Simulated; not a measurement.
# Ce2N4C4Se4Tm6S3O6, a composed functional: a self-consistent calculation at fixed positions

Program: an electronic-structure code (development build), plane waves with its own PAW datasets. The cell is a stack of two films. It was generated, and needn't be a real material.

## Input

Lengths are in Å, energies in eV and positions fractional. Keys for the starting density, mixing and convergence are left out.

```yaml
crystal:
  lattice:
    - [4.01507, 0.098076, 0.087398]
    - [-0.163542, -6.511317, -0.007702]
    - [0.48661, 0.025716, 22.040476]
  atoms:
    - { symbol: Ce, position: [0.131588, 0.904769, 0.246296] }
    - { symbol: Ce, position: [0.615568, 0.126794, 0.520196] }
    - { symbol: "N", position: [0.133895, 0.664731, 0.165171] }
    - { symbol: "N", position: [0.620708, 0.879256, 0.4451] }
    - { symbol: "N", position: [0.624261, 0.893647, 0.044898] }
    - { symbol: "N", position: [0.128309, 0.127762, 0.324965] }
    - { symbol: C, position: [0.118219, 0.551525, 0.109604] }
    - { symbol: C, position: [0.61499, 0.78766, 0.386451] }
    - { symbol: C, position: [0.62605, 0.01089, 0.104012] }
    - { symbol: C, position: [0.126608, 0.24073, 0.384119] }
    - { symbol: Se, position: [0.128047, 0.454932, 0.03761] }
    - { symbol: Se, position: [0.623327, 0.680133, 0.31478] }
    - { symbol: Se, position: [0.639402, 0.105399, 0.175769] }
    - { symbol: Se, position: [0.120173, 0.341974, 0.454636] }
    - { symbol: Tm, position: [0.643713, 0.553654, 0.646509] }
    - { symbol: Tm, position: [0.136657, 0.558042, 0.776004] }
    - { symbol: Tm, position: [0.640808, 0.56431, 0.91083] }
    - { symbol: Tm, position: [0.146606, 0.994963, 0.688079] }
    - { symbol: Tm, position: [0.639215, 0.988628, 0.820518] }
    - { symbol: Tm, position: [0.14311, 0.998651, 0.95239] }
    - { symbol: S, position: [0.128634, 0.273052, 0.600751] }
    - { symbol: S, position: [0.665333, 0.278134, 0.730108] }
    - { symbol: S, position: [0.16251, 0.268098, 0.86399] }
    - { symbol: O, position: [0.651534, 0.912953, 0.646483] }
    - { symbol: O, position: [0.160695, 0.898393, 0.778871] }
    - { symbol: O, position: [0.642045, 0.902646, 0.912667] }
    - { symbol: O, position: [0.152568, 0.645568, 0.690771] }
    - { symbol: O, position: [0.669338, 0.647132, 0.823461] }
    - { symbol: O, position: [0.142842, 0.65032, 0.951491] }
kpoints:
  mp_grid: { grid: [5, 3, 1], shift: [0.5, 0.0, 0.0] }
magnetization:
  spin_polarized: false
scf:
  occupations: { method: fermi_dirac, width: 0.1118 }
  lower_state_search: "off"
hamiltonian:
  pseudopotentials: { kind: paw }
  xc:
    exchange: { pbe: { weight: 1.0, kappa: 0.953, mu: 0.1639 } }
    correlation: { pbe: { weight: 1.0, beta: 0.0436 } }
basis:
  ecutwfc: 420
```

## Result

- Free energy: -120598.1683 eV per cell, -4158.5575 eV per atom (its zero depends on the PAW datasets)
- Energy extrapolated to zero smearing: -120596.4523 eV per cell
- Valence electrons: 316
- k-points at the start of the run: 8
- Spin: not polarised

Electrons near each atom are the smooth valence density's integral over a sphere (radii in Å: Ce 1.40, N 1.02, C 1.06, Se 1.40, Tm 1.40, S 1.32, O 0.95). The spheres may overlap, only waves up to 11 Å⁻¹ are summed, and the values aren't ionic charges.

| Atom | Electrons |
|---|---|
| Ce 1 | 9.44 |
| Ce 2 | 9.38 |
| N 3 | 4.82 |
| N 4 | 4.85 |
| N 5 | 4.58 |
| N 6 | 4.75 |
| C 7 | 4.04 |
| C 8 | 4.02 |
| C 9 | 3.91 |
| C 10 | 3.97 |
| Se 11 | 15.33 |
| Se 12 | 15.44 |
| Se 13 | 15.53 |
| Se 14 | 15.57 |
| Tm 15 | 20.94 |
| Tm 16 | 21.23 |
| Tm 17 | 21.17 |
| Tm 18 | 21.08 |
| Tm 19 | 21.08 |
| Tm 20 | 20.90 |
| S 21 | 5.40 |
| S 22 | 5.45 |
| S 23 | 5.43 |
| O 24 | 5.60 |
| O 25 | 5.74 |
| O 26 | 5.74 |
| O 27 | 5.76 |
| O 28 | 5.76 |
| O 29 | 5.64 |

Long-wave Fourier components of the smooth valence density, as its integral over the cell times exp(-iG·r), in electrons:

| h k l | d, Å | Re | Im |
|---|---|---|---|
| 0 0 1 | 22.025 | 29.6 | 72.4 |
| 0 0 2 | 11.012 | -28.9 | 21.5 |
| 0 0 3 | 7.342 | 16.2 | 1.00 |
| 0 1 0 | 6.505 | 12.6 | 27.0 |
| 0 1 -1 | 6.240 | 20.1 | 30.2 |
| 0 1 1 | 6.238 | -11.3 | 13.0 |
| 0 1 -2 | 5.603 | 2.10 | -30.1 |
| 0 1 2 | 5.599 | -29.2 | -30.0 |
| 0 0 4 | 5.506 | -5.81 | 36.4 |
| 0 1 -3 | 4.871 | -1.97 | 14.0 |
| 0 1 3 | 4.867 | -28.6 | 40.2 |
| 0 0 5 | 4.405 | -8.73 | -10.2 |
| 0 1 -4 | 4.204 | 5.23 | -25.6 |
| 0 1 4 | 4.201 | 15.4 | 10.7 |

This state isn't known to be the ground state.
